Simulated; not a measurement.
# Si2LuCo2, PBE: a self-consistent calculation at fixed positions

Program: an electronic-structure code (development build), plane waves with its own PAW datasets. The cell is a known structure type with other elements put in, at an estimated volume. It was generated, and needn't be a real material.

## Input

Lengths are in Å, energies in eV and positions fractional. Keys for the starting density, mixing and convergence are left out.

```yaml
crystal:
  lattice:
    - [0.0, 3.996549, 0.0]
    - [3.996549, 0.0, 0.0]
    - [1.998274, 1.998274, -4.849641]
  atoms:
    - { symbol: Si, position: [0.37, 0.37, 0.26] }
    - { symbol: Si, position: [0.63, 0.63, 0.74] }
    - { symbol: Lu, position: [0.0, 0.0, 0.0] }
    - { symbol: Co, position: [0.75, 0.25, 0.5] }
    - { symbol: Co, position: [0.25, 0.75, 0.5] }
kpoints:
  mp_grid: { grid: [5, 5, 4], shift: [0.5, 0.5, 0.0] }
magnetization:
  spin_polarized: false
scf:
  occupations: { method: fermi_dirac, width: 0.0167 }
  lower_state_search: "off"
hamiltonian:
  pseudopotentials: { kind: paw }
  xc: pbe
basis:
  ecutwfc: 420
```

## Result

- Free energy: -26260.1115 eV per cell, -5252.0223 eV per atom (its zero depends on the PAW datasets)
- Energy extrapolated to zero smearing: -26260.1088 eV per cell
- Valence electrons: 67
- k-points at the start of the run: 33
- Spin: not polarised

Electrons near each atom are the smooth valence density's integral over a sphere (radii in Å: Si 1.40, Lu 1.40, Co 1.39). The spheres may overlap, only waves up to 11 Å⁻¹ are summed, and the values aren't ionic charges.

| Atom | Electrons |
|---|---|
| Si 1 | 3.71 |
| Si 2 | 3.71 |
| Lu 3 | 22.80 |
| Co 4 | 16.94 |
| Co 5 | 16.94 |

Long-wave Fourier components of the smooth valence density, as its integral over the cell times exp(-iG·r), in electrons:

| h k l | d, Å | Re | Im |
|---|---|---|---|
| 0 0 1 | 4.850 | -9.27 | 0.00 |
| 0 1 0 | 3.695 | 16.7 | 0.00 |
| 0 1 1 | 3.695 | 16.7 | 0.00 |
| 1 0 0 | 3.695 | 16.7 | 0.00 |
| 1 0 1 | 3.695 | 16.7 | 0.00 |
| 1 1 1 | 2.826 | -6.17 | 0.00 |
| 1 -1 0 | 2.826 | -6.17 | 0.00 |
| 0 1 2 | 2.514 | 16.1 | 0.00 |
| 0 1 -1 | 2.514 | 16.1 | 0.00 |
| 1 0 2 | 2.514 | 16.1 | 0.00 |
| 1 0 -1 | 2.514 | 16.1 | 0.00 |
| 1 1 0 | 2.442 | 37.1 | 0.00 |
| 1 1 2 | 2.442 | 37.1 | 0.00 |
| 1 -1 1 | 2.442 | 37.1 | 0.00 |

This state isn't known to be the ground state.
